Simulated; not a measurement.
# Tm4Mg4, PBE: a self-consistent calculation at fixed positions

Program: an electronic-structure code (development build), plane waves with its own PAW datasets. The cell is strained, with displaced atoms. It was generated, and needn't be a real material.

## Input

Lengths are in Å, energies in eV and positions fractional. Keys for the starting density, mixing and convergence are left out.

```yaml
crystal:
  lattice:
    - [3.614693, 3.701837, -3.609029]
    - [-3.590363, 3.677439, 3.608961]
    - [3.656821, 0.012131, 3.663288]
  atoms:
    - { symbol: Tm, position: [0.251607, 0.281358, 0.499018] }
    - { symbol: Tm, position: [0.737049, 0.729398, 0.467097] }
    - { symbol: Tm, position: [0.49632, 0.987723, 0.998744] }
    - { symbol: Tm, position: [0.986227, 0.494436, 0.97048] }
    - { symbol: Mg, position: [0.006129, 0.014813, 0.047403] }
    - { symbol: Mg, position: [0.492161, 0.50268, 0.989221] }
    - { symbol: Mg, position: [0.758563, 0.235549, 0.505843] }
    - { symbol: Mg, position: [0.251062, 0.75265, 0.516137] }
kpoints:
  mp_grid: { grid: [3, 3, 4], shift: [0.0, 0.5, 0.0] }
magnetization:
  spin_polarized: true
scf:
  occupations: { method: cold, width: 0.0203 }
hamiltonian:
  pseudopotentials: { kind: paw }
  xc: pbe
basis:
  ecutwfc: 420
```

## Result

- Free energy: -59341.0141 eV per cell, -7417.6268 eV per atom (its zero depends on the PAW datasets)
- Energy extrapolated to zero smearing: -59341.0153 eV per cell
- Valence electrons: 132
- k-points at the start of the run: 19
- Spin: collinear
- Total spin moment of the cell: about 4.6 μB

Electrons near each atom are the smooth valence density's integral over a sphere (radii in Å: Tm 1.40, Mg 1.40). The spheres may overlap, only waves up to 11 Å⁻¹ are summed, and the values aren't ionic charges. The spin moments are the program's own, from other spheres that don't overlap.

| Atom | Electrons | Spin moment, μB |
|---|---|---|
| Tm 1 | 20.90 | 1.28 |
| Tm 2 | 20.89 | 1.28 |
| Tm 3 | 20.89 | 1.27 |
| Tm 4 | 20.89 | 1.28 |
| Mg 5 | 9.05 | -0.03 |
| Mg 6 | 9.12 | -0.03 |
| Mg 7 | 9.08 | -0.03 |
| Mg 8 | 9.07 | -0.03 |

Long-wave Fourier components of the smooth valence density, as its integral over the cell times exp(-iG·r), in electrons:

| h k l | d, Å | Re | Im |
|---|---|---|---|
| 1 0 0 | 5.992 | -1.52 | 0.43 |
| 0 1 0 | 5.965 | -5.80 | 0.44 |
| 0 0 1 | 5.176 | -0.28 | -1.15 |
| 1 -1 0 | 5.099 | -0.25 | 4.99 |
| 1 0 1 | 3.922 | 4.26 | 1.45 |
| 0 1 1 | 3.919 | 7.76 | -5.13 |
| 1 0 -1 | 3.912 | -3.21 | 0.25 |
| 0 1 -1 | 3.900 | 1.93 | 5.88 |
| 1 1 0 | 3.690 | -37.9 | -4.60 |
| 1 -1 -1 | 3.636 | -38.0 | 7.34 |
| 1 -1 1 | 3.629 | -37.9 | -12.3 |
| 2 -1 0 | 3.093 | 1.05 | -3.02 |
| 1 -2 0 | 3.082 | -10.5 | 2.09 |
| 1 1 1 | 3.011 | -1.48 | -4.58 |

This state isn't known to be the ground state. An open f shell has many self-consistent states, and a run often ends in a higher one.
